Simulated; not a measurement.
# CuCrS2, B3LYP5: a self-consistent calculation at fixed positions

Program: an electronic-structure code (development build), plane waves with its own PAW datasets. The cell is strained, with displaced atoms. It was generated, and needn't be a real material.

## Input

Lengths are in Å, energies in eV and positions fractional. Keys for the starting density, mixing and convergence are left out.

```yaml
crystal:
  lattice:
    - [3.39702, 0.022707, 0.054112]
    - [-1.678845, 3.003381, -0.069393]
    - [0.083765, -2.097341, 6.165601]
  atoms:
    - { symbol: Cu, position: [0.144431, 0.249727, 0.432407] }
    - { symbol: Cr, position: [0.00568, 0.026208, 0.025092] }
    - { symbol: S, position: [0.26998, 0.523251, 0.796104] }
    - { symbol: S, position: [0.73637, 0.507722, 0.231866] }
kpoints:
  mp_grid: { grid: [4, 4, 2], shift: [0, 0, 0] }
magnetization:
  spin_polarized: false
scf:
  occupations: { method: fermi_dirac }
hamiltonian:
  pseudopotentials: { kind: paw }
  xc: b3lyp5
basis:
  ecutwfc: 420
```

## Result

The hybrid ran on the mesh above. Its free energy and density were then corrected to a 6×6×3 mesh, by adding the change that a BLYP run showed between the two meshes.

- Free energy: -11820.1591 eV per cell, -2955.0398 eV per atom (its zero depends on the PAW datasets)
- Valence electrons: 45
- k-points at the start of the run: 20
- Spin: not polarised

Electrons near each atom are the smooth valence density's integral over a sphere (radii in Å: Cu 1.40, Cr 1.40, S 1.32). The spheres may overlap, only waves up to 11 Å⁻¹ are summed, and the values aren't ionic charges.

| Atom | Electrons |
|---|---|
| Cu 1 | 18.85 |
| Cr 2 | 13.59 |
| S 3 | 5.47 |
| S 4 | 5.72 |

Long-wave Fourier components of the smooth valence density, as the integral over the cell of the density times exp(-iG·r), in electrons:

| h k l | d, Å | Re | Im |
|---|---|---|---|
| 0 0 1 | 6.133 | -1.78 | -9.34 |
| 0 0 2 | 3.067 | 13.7 | 9.01 |
| 0 1 -1 | 2.988 | 14.5 | 13.2 |
| 1 0 0 | 2.944 | 17.6 | -11.7 |
| 1 -1 0 | 2.885 | 20.7 | 9.99 |
| 0 1 0 | 2.840 | 4.15 | -15.3 |
| 1 -1 1 | 2.836 | -2.27 | -12.8 |
| 1 0 -1 | 2.820 | 0.85 | 14.6 |
| 0 1 -2 | 2.554 | 1.60 | -7.39 |
| 1 0 1 | 2.515 | -0.39 | 4.23 |
| 1 -1 -1 | 2.432 | -1.81 | -0.22 |
| 1 -1 2 | 2.346 | 6.98 | 11.5 |
| 0 1 1 | 2.300 | 1.24 | 9.23 |
| 1 0 -2 | 2.299 | 4.13 | -10.5 |

This state isn't known to be the ground state. Spin polarisation was switched off, and a magnetic state may lie much lower.
